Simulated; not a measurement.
# NiF2, r2SCAN: a self-consistent calculation at fixed positions

Program: an electronic-structure code (development build), plane waves with its own PAW datasets. The cell is a known structure type with other elements put in, at an estimated volume. It was generated, and needn't be a real material.

## Input

Lengths are in Å, energies in eV and positions fractional. Keys for the starting density, mixing and convergence are left out.

```yaml
crystal:
  lattice:
    - [0.0, 2.47802489, 2.47802489]
    - [2.47802489, 0.0, 2.47802489]
    - [2.47802489, 2.47802489, 0.0]
  atoms:
    - { symbol: Ni, position: [0.0, 0.0, 0.0] }
    - { symbol: F, position: [0.25, 0.25, 0.25] }
    - { symbol: F, position: [0.75, 0.75, 0.75] }
kpoints:
  mp_grid: { grid: [6, 6, 6], shift: [0.0, 0.0, 0.0] }
magnetization:
  spin_polarized: false
scf:
  occupations: { method: fermi_dirac }
  lower_state_search: "off"
hamiltonian:
  pseudopotentials: { kind: paw }
  xc: r2scan
basis:
  ecutwfc: 500
```

## Result

- Free energy: -7463.1114 eV per cell, -2487.7038 eV per atom (its zero depends on the PAW datasets)
- Energy extrapolated to zero smearing: -7463.0027 eV per cell
- Valence electrons: 32
- k-points at the start of the run: 16
- Spin: not polarised

Electrons near each atom are the smooth valence density's integral over a sphere (radii in Å: Ni 1.38, F 0.96). The spheres may overlap, only waves up to 11 Å⁻¹ are summed, and the values aren't ionic charges.

| Atom | Electrons |
|---|---|
| Ni 1 | 17.24 |
| F 2 | 6.74 |
| F 3 | 6.74 |

Long-wave Fourier components of the smooth valence density, as its integral over the cell times exp(-iG·r), in electrons:

| h k l | d, Å | Re | Im |
|---|---|---|---|
| 0 1 0 | 2.861 | 13.2 | 0.00 |
| 1 0 0 | 2.861 | 13.2 | 0.00 |
| 1 1 1 | 2.861 | 13.2 | 0.00 |
| 0 0 1 | 2.861 | 13.2 | 0.00 |
| 0 1 1 | 2.478 | 2.50 | 0.00 |
| 1 0 1 | 2.478 | 2.50 | 0.00 |
| 1 1 0 | 2.478 | 2.50 | 0.00 |
| 1 -1 0 | 1.752 | 16.2 | 0.00 |
| 1 2 1 | 1.752 | 16.2 | 0.00 |
| 2 1 1 | 1.752 | 16.2 | 0.00 |
| 0 1 -1 | 1.752 | 16.2 | 0.00 |
| 1 0 -1 | 1.752 | 16.2 | 0.00 |
| 1 1 2 | 1.752 | 16.2 | 0.00 |
| 0 2 1 | 1.494 | 7.90 | 0.00 |

This state isn't known to be the ground state.
